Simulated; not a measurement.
# Ag2Re4Br8, r2SCAN: a self-consistent calculation at fixed positions

Program: an electronic-structure code (development build), plane waves with its own PAW datasets. The cell is a known structure type with other elements put in, at an estimated volume. It was generated, and needn't be a real material.

## Input

Lengths are in Å, energies in eV and positions fractional. Keys for the starting density, mixing and convergence are left out.

```yaml
crystal:
  lattice:
    - [0.0, 5.68897232, 5.68897232]
    - [5.68897232, 0.0, 5.68897232]
    - [5.68897232, 5.68897232, 0.0]
  atoms:
    - { symbol: Ag, position: [0.125, 0.125, 0.125] }
    - { symbol: Ag, position: [0.875, 0.875, 0.875] }
    - { symbol: Re, position: [0.5, 0.5, 0.5] }
    - { symbol: Re, position: [0.0, 0.5, 0.5] }
    - { symbol: Re, position: [0.5, 0.5, 0.0] }
    - { symbol: Re, position: [0.5, 0.0, 0.5] }
    - { symbol: Br, position: [0.262, 0.262, 0.262] }
    - { symbol: Br, position: [0.286, 0.738, 0.738] }
    - { symbol: Br, position: [0.262, 0.262, 0.714] }
    - { symbol: Br, position: [0.738, 0.286, 0.738] }
    - { symbol: Br, position: [0.714, 0.262, 0.262] }
    - { symbol: Br, position: [0.738, 0.738, 0.738] }
    - { symbol: Br, position: [0.262, 0.714, 0.262] }
    - { symbol: Br, position: [0.738, 0.738, 0.286] }
kpoints:
  mp_grid: { grid: [3, 3, 3], shift: [0.0, 0.0, 0.0] }
magnetization:
  spin_polarized: false
scf:
  occupations: { method: fermi_dirac, width: 0.0489 }
  lower_state_search: "off"
hamiltonian:
  pseudopotentials: { kind: paw }
  xc: r2scan
basis:
  ecutwfc: 500
```

## Result

- Free energy: -81063.4613 eV per cell, -5790.2472 eV per atom (its zero depends on the PAW datasets)
- Energy extrapolated to zero smearing: -81063.3597 eV per cell
- Valence electrons: 154
- k-points at the start of the run: 4
- Spin: not polarised

Electrons near each atom are the smooth valence density's integral over a sphere (radii in Å: Ag 1.40, Re 1.40, Br 1.40). The spheres may overlap, only waves up to 11 Å⁻¹ are summed, and the values aren't ionic charges.

| Atom | Electrons |
|---|---|
| Ag 1 | 17.95 |
| Ag 2 | 17.95 |
| Re 3 | 13.35 |
| Re 4 | 13.35 |
| Re 5 | 13.35 |
| Re 6 | 13.35 |
| Br 7 | 6.15 |
| Br 8 | 6.15 |
| Br 9 | 6.15 |
| Br 10 | 6.15 |
| Br 11 | 6.15 |
| Br 12 | 6.15 |
| Br 13 | 6.15 |
| Br 14 | 6.15 |

Long-wave Fourier components of the smooth valence density, as its integral over the cell times exp(-iG·r), in electrons:

| h k l | d, Å | Re | Im |
|---|---|---|---|
| 0 0 1 | 6.569 | -7.01 | 0.00 |
| 0 1 0 | 6.569 | -7.01 | 0.00 |
| 1 0 0 | 6.569 | -7.01 | 0.00 |
| 1 1 1 | 6.569 | 7.01 | 0.00 |
| 0 1 -1 | 4.023 | 30.6 | 0.00 |
| 1 0 -1 | 4.023 | 30.6 | 0.00 |
| 1 1 2 | 4.023 | -30.6 | 0.00 |
| 1 2 1 | 4.023 | -30.6 | 0.00 |
| 1 -1 0 | 4.023 | 30.6 | 0.00 |
| 2 1 1 | 4.023 | -30.6 | 0.00 |
| 0 1 2 | 3.431 | -37.2 | 0.00 |
| 0 2 1 | 3.431 | -37.2 | 0.00 |
| 1 0 2 | 3.431 | -37.2 | 0.00 |
| 1 1 -1 | 3.431 | 37.2 | 0.00 |

This state isn't known to be the ground state.
